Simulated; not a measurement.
# Rh4Eu2, r2SCAN: a self-consistent calculation at fixed positions

Program: an electronic-structure code (development build), plane waves with its own PAW datasets. The cell is a known structure type with other elements put in, then strained and with its atoms displaced. It was generated, and needn't be a real material.

## Input

Lengths are in Å, energies in eV and positions fractional. Keys for the starting density, mixing and convergence are left out.

```yaml
crystal:
  lattice:
    - [-2.20324, 3.467918, 3.78184]
    - [4.407782, 0.000688, 0.000127]
    - [2.204324, 3.470243, -3.783342]
  atoms:
    - { symbol: Rh, position: [0.222215, 0.187194, 0.905522] }
    - { symbol: Rh, position: [0.600585, 0.170222, 0.264094] }
    - { symbol: Rh, position: [0.77328, 0.821259, 0.123709] }
    - { symbol: Rh, position: [0.404041, 0.84121, 0.724173] }
    - { symbol: Eu, position: [0.789328, 0.557064, 0.715996] }
    - { symbol: Eu, position: [0.214679, 0.453065, 0.277258] }
kpoints:
  mp_grid: { grid: [4, 5, 4], shift: [0.5, 0.0, 0.0] }
magnetization:
  spin_polarized: false
scf:
  occupations: { method: fermi_dirac }
hamiltonian:
  pseudopotentials: { kind: paw }
  xc: r2scan
basis:
  ecutwfc: 500
```

## Result

- Free energy: -43209.0000 eV per cell, -7201.5000 eV per atom (its zero depends on the PAW datasets)
- Energy extrapolated to zero smearing: -43208.8590 eV per cell
- Valence electrons: 102
- k-points at the start of the run: 40
- Spin: not polarised

Electrons near each atom are the smooth valence density's integral over a sphere (radii in Å: Rh 1.40, Eu 1.40). The spheres may overlap, only waves up to 11 Å⁻¹ are summed, and the values aren't ionic charges.

| Atom | Electrons |
|---|---|
| Rh 1 | 16.40 |
| Rh 2 | 16.44 |
| Rh 3 | 16.42 |
| Rh 4 | 16.35 |
| Eu 5 | 14.76 |
| Eu 6 | 14.79 |

Long-wave Fourier components of the smooth valence density, as its integral over the cell times exp(-iG·r), in electrons:

| h k l | d, Å | Re | Im |
|---|---|---|---|
| 0 0 1 | 5.114 | 13.4 | -2.28 |
| 1 0 0 | 5.112 | -12.6 | 0.31 |
| 0 1 0 | 3.809 | 1.52 | -0.03 |
| 1 -1 -1 | 3.808 | 4.86 | 1.83 |
| 1 0 -1 | 3.783 | -3.57 | -1.43 |
| 0 1 1 | 3.721 | -3.78 | -2.64 |
| 1 -1 0 | 3.720 | 3.38 | 0.55 |
| 1 0 1 | 3.469 | 12.5 | -1.25 |
| 1 -1 -2 | 2.653 | 18.7 | -1.16 |
| 0 1 -1 | 2.653 | 18.5 | -1.91 |
| 1 1 0 | 2.652 | -23.5 | 0.52 |
| 2 -1 -1 | 2.652 | -17.5 | -1.93 |
| 0 1 2 | 2.565 | 28.6 | -3.79 |
| 1 1 1 | 2.565 | 27.8 | -0.03 |

This state isn't known to be the ground state.
